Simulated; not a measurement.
# Cd2Mg5, BLYP: a self-consistent calculation at fixed positions

Program: an electronic-structure code (development build), plane waves with its own PAW datasets. The cell is a crystal's, with a point defect. It was generated, and needn't be a real material.

## Input

Lengths are in Å, energies in eV and positions fractional. Keys for the starting density, mixing and convergence are left out.

```yaml
crystal:
  lattice:
    - [6.283775, -0.007529, 0.050505]
    - [-3.148408, 5.39815, -0.043913]
    - [0.040592, -0.017319, 5.025057]
  atoms:
    - { symbol: Cd, position: [0.283055, 0.601921, 0.300421] }
    - { symbol: Cd, position: [0.71285, 0.358812, 0.774593] }
    - { symbol: Mg, position: [0.802326, 0.675386, 0.2876] }
    - { symbol: Mg, position: [0.202379, 0.904711, 0.781081] }
    - { symbol: Mg, position: [0.340089, 0.172756, 0.273079] }
    - { symbol: Mg, position: [0.101182, 0.338327, 0.737239] }
    - { symbol: Mg, position: [0.610307, 0.783905, 0.751128] }
kpoints:
  mp_grid: { grid: [4, 4, 4], shift: [0.5, 0.0, 0.5] }
magnetization:
  spin_polarized: false
scf:
  occupations: { method: fermi_dirac, width: 0.1233 }
  lower_state_search: "off"
hamiltonian:
  pseudopotentials: { kind: paw }
  xc: blyp
basis:
  ecutwfc: 420
```

## Result

- Free energy: -26173.6001 eV per cell, -3739.0857 eV per atom (its zero depends on the PAW datasets)
- Energy extrapolated to zero smearing: -26173.5343 eV per cell
- Valence electrons: 90
- k-points at the start of the run: 32
- Spin: not polarised

Electrons near each atom are the smooth valence density's integral over a sphere (radii in Å: Cd 1.40, Mg 1.40). The spheres may overlap, only waves up to 11 Å⁻¹ are summed, and the values aren't ionic charges.

| Atom | Electrons |
|---|---|
| Cd 1 | 18.83 |
| Cd 2 | 18.85 |
| Mg 3 | 8.87 |
| Mg 4 | 8.90 |
| Mg 5 | 8.89 |
| Mg 6 | 9.01 |
| Mg 7 | 8.89 |

Long-wave Fourier components of the smooth valence density, as its integral over the cell times exp(-iG·r), in electrons:

| h k l | d, Å | Re | Im |
|---|---|---|---|
| 1 -1 0 | 5.435 | -5.42 | -3.71 |
| 1 0 0 | 5.424 | -6.62 | -7.15 |
| 0 1 0 | 5.394 | -20.5 | 2.94 |
| 0 0 1 | 5.024 | -4.92 | 9.33 |
| 1 -1 1 | 3.722 | 4.09 | -16.1 |
| 1 0 1 | 3.705 | -20.9 | 8.80 |
| 0 1 -1 | 3.689 | -10.7 | -9.61 |
| 1 0 -1 | 3.667 | 21.5 | 1.44 |
| 0 1 1 | 3.664 | 19.1 | 1.89 |
| 1 -1 -1 | 3.658 | -7.49 | 4.22 |
| 2 -1 0 | 3.142 | 16.3 | 3.47 |
| 1 -2 0 | 3.124 | 21.1 | -17.9 |
| 1 1 0 | 3.118 | 1.83 | -8.96 |
| 2 -2 0 | 2.717 | -31.1 | 0.25 |

This state isn't known to be the ground state.
